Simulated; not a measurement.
# Ni2TiGa, a composed functional: a self-consistent calculation at fixed positions

Program: an electronic-structure code (development build), plane waves with its own PAW datasets. The cell is strained, with displaced atoms. It was generated, and needn't be a real material.

## Input

Lengths are in Å, energies in eV and positions fractional. Keys for the starting density, mixing and convergence are left out.

```yaml
crystal:
  lattice:
    - [-0.055029, 2.872667, 2.99283]
    - [2.900184, -0.036981, 2.974782]
    - [2.918758, 2.873194, -0.055556]
  atoms:
    - { symbol: Ni, position: [0.29476, 0.265322, 0.178074] }
    - { symbol: Ni, position: [0.75416, 0.814603, 0.824982] }
    - { symbol: Ti, position: [0.454607, 0.568958, 0.444439] }
    - { symbol: Ga, position: [0.031554, 0.002323, 0.046445] }
kpoints:
  mp_grid: { grid: [5, 5, 5], shift: [0.0, 0.0, 0.5] }
magnetization:
  spin_polarized: false
scf:
  occupations: { method: fermi_dirac }
  lower_state_search: "off"
hamiltonian:
  pseudopotentials: { kind: paw }
  xc: { exchange: { rpw86: 0.74, b88: 0.26 }, correlation: pbesol }
basis:
  ecutwfc: 420
```

## Result

- Free energy: -18068.8741 eV per cell, -4517.2185 eV per atom (its zero depends on the PAW datasets)
- Energy extrapolated to zero smearing: -18068.8300 eV per cell
- Valence electrons: 61
- k-points at the start of the run: 63
- Spin: not polarised

Electrons near each atom are the smooth valence density's integral over a sphere (radii in Å: Ni 1.38, Ti 1.40, Ga 1.40). The spheres may overlap, only waves up to 11 Å⁻¹ are summed, and the values aren't ionic charges.

| Atom | Electrons |
|---|---|
| Ni 1 | 18.12 |
| Ni 2 | 18.11 |
| Ti 3 | 11.32 |
| Ga 4 | 12.64 |

Long-wave Fourier components of the smooth valence density, as the integral over the cell of the density times exp(-iG·r), in electrons:

| h k l | d, Å | Re | Im |
|---|---|---|---|
| 1 0 0 | 3.428 | -1.82 | -3.67 |
| 0 0 1 | 3.428 | 14.7 | -5.73 |
| 0 1 0 | 3.402 | 6.77 | 2.14 |
| 1 1 1 | 3.345 | -11.7 | -0.85 |
| 1 1 0 | 3.011 | -8.93 | 7.77 |
| 0 1 1 | 2.936 | -5.50 | 2.36 |
| 1 0 1 | 2.891 | -11.5 | 4.17 |
| 1 0 -1 | 2.129 | 30.5 | -2.27 |
| 0 1 -1 | 2.099 | 30.6 | -6.52 |
| 1 2 1 | 2.076 | 24.7 | -15.3 |
| 1 -1 0 | 2.073 | 31.4 | 4.01 |
| 2 1 1 | 2.072 | 26.9 | -13.0 |
| 1 1 2 | 2.047 | 20.4 | -7.53 |
| 1 1 -1 | 1.821 | -4.75 | 5.62 |

This state isn't known to be the ground state. Spin polarisation was switched off, and a magnetic state may lie much lower.
